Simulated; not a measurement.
# HgSnCu2S4, PBE: a self-consistent calculation at fixed positions

Program: an electronic-structure code (development build), plane waves with its own PAW datasets. The cell is strained, with displaced atoms. It was generated, and needn't be a real material.

## Input

Lengths are in Å, energies in eV and positions fractional. Keys for the starting density, mixing and convergence are left out.

```yaml
crystal:
  lattice:
    - [-0.00048, 5.375056, -0.015625]
    - [5.368656, -0.00048, 0.006618]
    - [2.677647, 2.702493, -5.246603]
  atoms:
    - { symbol: Hg, position: [0.979172, 0.005925, 0.975503] }
    - { symbol: Sn, position: [0.441172, 0.483521, 0.026705] }
    - { symbol: Cu, position: [0.228839, 0.734701, 0.529884] }
    - { symbol: Cu, position: [0.769588, 0.279428, 0.475385] }
    - { symbol: S, position: [0.613957, 0.595224, 0.259988] }
    - { symbol: S, position: [0.371081, 0.862965, 0.727041] }
    - { symbol: S, position: [0.13956, 0.14545, 0.263073] }
    - { symbol: S, position: [0.919267, 0.395258, 0.689095] }
kpoints:
  mp_grid: { grid: [4, 4, 4], shift: [0.0, 0.5, 0.5] }
magnetization:
  spin_polarized: false
scf:
  occupations: { method: fermi_dirac }
  lower_state_search: "off"
hamiltonian:
  pseudopotentials: { kind: paw }
  xc: pbe
basis:
  ecutwfc: 420
```

## Result

- Free energy: -36694.7861 eV per cell, -4586.8483 eV per atom (its zero depends on the PAW datasets)
- Energy extrapolated to zero smearing: -36694.7853 eV per cell
- Valence electrons: 96
- k-points at the start of the run: 32
- Spin: not polarised

Electrons near each atom are the smooth valence density's integral over a sphere (radii in Å: Hg 1.40, Sn 1.40, Cu 1.40, S 1.32). The spheres may overlap, only waves up to 11 Å⁻¹ are summed, and the values aren't ionic charges.

| Atom | Electrons |
|---|---|
| Hg 1 | 18.86 |
| Sn 2 | 12.89 |
| Cu 3 | 19.22 |
| Cu 4 | 19.07 |
| S 5 | 5.65 |
| S 6 | 5.71 |
| S 7 | 5.93 |
| S 8 | 5.78 |

Long-wave Fourier components of the smooth valence density, as its integral over the cell times exp(-iG·r), in electrons:

| h k l | d, Å | Re | Im |
|---|---|---|---|
| 0 0 1 | 5.242 | -9.23 | 0.95 |
| 1 0 1 | 4.794 | 6.15 | 3.24 |
| 0 1 0 | 4.783 | -0.81 | -1.90 |
| 0 1 1 | 4.774 | 3.42 | 3.83 |
| 1 0 0 | 4.772 | 10.7 | -3.27 |
| 1 -1 0 | 3.799 | -8.12 | 3.84 |
| 1 1 1 | 3.798 | -8.24 | 9.43 |
| 1 -1 1 | 3.085 | 49.6 | -5.19 |
| 1 1 2 | 3.079 | 47.9 | 14.4 |
| 1 1 0 | 3.072 | 47.6 | -6.80 |
| 1 -1 -1 | 3.067 | 50.9 | 16.1 |
| 1 0 2 | 2.938 | -2.15 | 5.28 |
| 0 1 -1 | 2.932 | 14.9 | -4.65 |
| 0 1 2 | 2.925 | 9.83 | 5.42 |

This state isn't known to be the ground state.
